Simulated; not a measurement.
# As2Na2Ti2O, r2SCAN with spin-orbit coupling: a self-consistent calculation at fixed positions

Program: an electronic-structure code (development build), plane waves with its own PAW datasets. The cell is a known structure type with other elements put in, then strained and with its atoms displaced. It was generated, and needn't be a real material.

## Input

Lengths are in Å, energies in eV and positions fractional. Keys for the starting density, mixing and convergence are left out.

```yaml
crystal:
  lattice:
    - [-0.046843, 4.088638, 0.000266]
    - [4.195968, -0.046843, -0.089756]
    - [2.253507, 2.020367, -8.162593]
  atoms:
    - { symbol: As, position: [0.101245, 0.115204, 0.761743] }
    - { symbol: As, position: [0.904347, 0.872679, 0.228895] }
    - { symbol: Na, position: [0.289307, 0.273175, 0.343494] }
    - { symbol: Na, position: [0.622922, 0.79184, 0.621414] }
    - { symbol: Ti, position: [0.556001, 0.03427, 0.015466], spin: 1, spin_axis: [-0.01146, 0.99993, 7.0e-05] }
    - { symbol: Ti, position: [0.972196, 0.496827, 0.031072], spin: 1, spin_axis: [-0.01146, 0.99993, 7.0e-05] }
    - { symbol: O, position: [0.483434, 0.517567, 0.991828] }
kpoints:
  mp_grid: { grid: [5, 5, 3], shift: [0.5, 0.5, 0.5] }
magnetization:
  noncollinear: true
  spin_orbit: true
scf:
  occupations: { method: fermi_dirac }
hamiltonian:
  pseudopotentials: { kind: paw_fr }
  xc: r2scan
basis:
  ecutwfc: 500
```

## Result

- Free energy: -18282.1039 eV per cell, -2611.7291 eV per atom (its zero depends on the PAW datasets)
- Energy extrapolated to zero smearing: -18282.0666 eV per cell
- Valence electrons: 78
- k-points at the start of the run: 75
- Spin: spinor wavefunctions
- Total spin moment of the cell: about (0.0, 1.6, 0.0) μB

Electrons near each atom are the smooth valence density's integral over a sphere (radii in Å: As 1.40, Na 1.40, Ti 1.40, O 0.95). The spheres may overlap, only waves up to 11 Å⁻¹ are summed, and the values aren't ionic charges. The spin moments are the program's own, under a smooth weight round each atom that overlaps its neighbours', so an atom can show some of a neighbour's spin and they needn't add up to the total.

| Atom | Electrons | Spin moment (x, y, z), μB |
|---|---|---|
| As 1 | 14.02 | 0.00, -0.06, 0.00 |
| As 2 | 14.29 | 0.00, 0.00, 0.00 |
| Na 3 | 8.28 | 0.00, 0.01, 0.00 |
| Na 4 | 8.24 | 0.00, 0.00, 0.00 |
| Ti 5 | 11.00 | -0.01, 0.58, 0.00 |
| Ti 6 | 11.05 | -0.01, 0.71, 0.00 |
| O 7 | 5.74 | 0.00, 0.08, 0.00 |

Long-wave Fourier components of the smooth valence density, as the integral over the cell of the density times exp(-iG·r), in electrons:

| h k l | d, Å | Re | Im |
|---|---|---|---|
| 0 0 1 | 8.112 | 19.7 | -3.93 |
| 0 1 1 | 4.102 | 1.05 | 1.43 |
| 0 0 2 | 4.056 | -4.11 | -6.50 |
| 0 1 0 | 4.017 | 12.8 | -1.00 |
| 1 0 1 | 3.965 | 6.86 | 1.12 |
| 1 0 0 | 3.963 | 7.67 | 1.76 |
| 0 1 2 | 3.385 | -3.75 | -1.28 |
| 1 0 2 | 3.262 | -6.69 | 6.96 |
| 1 0 -1 | 3.260 | -2.09 | 7.35 |
| 0 1 -1 | 3.246 | -7.98 | -4.99 |
| 1 -1 0 | 2.960 | 19.8 | 4.85 |
| 1 1 1 | 2.894 | 23.3 | 7.75 |
| 1 -1 -1 | 2.808 | -5.84 | -2.26 |
| 1 -1 1 | 2.754 | -20.2 | -3.88 |

This state isn't known to be the ground state.
